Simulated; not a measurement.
# Th4Sb4, PBE: a self-consistent calculation at fixed positions

Program: an electronic-structure code (development build), plane waves with its own PAW datasets. The cell is strained, with displaced atoms. It was generated, and needn't be a real material.

## Input

Lengths are in Å, energies in eV and positions fractional. Keys for the starting density, mixing and convergence are left out.

```yaml
crystal:
  lattice:
    - [-6.43487, -0.054328, -0.041834]
    - [0.041834, -0.00119, 6.247561]
    - [3.29268, 6.189143, 3.143507]
  atoms:
    - { symbol: Th, position: [0.029145, 0.994491, 0.032585] }
    - { symbol: Th, position: [0.487173, 0.509617, 0.972834] }
    - { symbol: Th, position: [0.736743, 0.792068, 0.484452] }
    - { symbol: Th, position: [0.255273, 0.220514, 0.530604] }
    - { symbol: Sb, position: [0.714802, 0.318612, 0.450719] }
    - { symbol: Sb, position: [0.218841, 0.746504, 0.506062] }
    - { symbol: Sb, position: [0.991954, 0.472494, 0.005213] }
    - { symbol: Sb, position: [0.5644, 0.990658, 0.029779] }
kpoints:
  mp_grid: { grid: [3, 3, 3], shift: [0.0, 0.0, 0.0] }
magnetization:
  spin_polarized: false
scf:
  occupations: { method: fermi_dirac }
  lower_state_search: "off"
hamiltonian:
  pseudopotentials: { kind: paw }
  xc: pbe
basis:
  ecutwfc: 420
```

## Result

- Free energy: -78877.9053 eV per cell, -9859.7382 eV per atom (its zero depends on the PAW datasets)
- Energy extrapolated to zero smearing: -78877.7808 eV per cell
- Valence electrons: 108
- k-points at the start of the run: 14
- Spin: not polarised

Electrons near each atom are the smooth valence density's integral over a sphere (radii in Å: Th 1.40, Sb 1.40). The spheres may overlap, only waves up to 11 Å⁻¹ are summed, and the values aren't ionic charges.

| Atom | Electrons |
|---|---|
| Th 1 | 8.57 |
| Th 2 | 8.60 |
| Th 3 | 8.59 |
| Th 4 | 8.52 |
| Sb 5 | 13.35 |
| Sb 6 | 13.50 |
| Sb 7 | 13.37 |
| Sb 8 | 13.47 |

Long-wave Fourier components of the smooth valence density, as its integral over the cell times exp(-iG·r), in electrons:

| h k l | d, Å | Re | Im |
|---|---|---|---|
| 0 0 1 | 6.162 | 0.29 | -5.82 |
| 1 0 -1 | 5.744 | -5.31 | 4.38 |
| 1 0 0 | 5.663 | -0.41 | 3.36 |
| 0 1 0 | 5.573 | -1.66 | 0.37 |
| 0 1 1 | 5.571 | -0.08 | -5.75 |
| 1 -1 -1 | 4.512 | -0.21 | 8.82 |
| 1 1 0 | 4.453 | 0.58 | 0.78 |
| 1 -1 -2 | 3.661 | -20.0 | 0.27 |
| 1 1 -1 | 3.630 | -18.5 | 1.35 |
| 1 -1 0 | 3.620 | -17.3 | -1.92 |
| 1 1 1 | 3.588 | -18.8 | -1.03 |
| 1 0 -2 | 3.490 | 8.91 | 3.85 |
| 1 0 1 | 3.436 | 6.96 | 3.83 |
| 0 1 -1 | 3.433 | 3.67 | 0.05 |

This state isn't known to be the ground state.
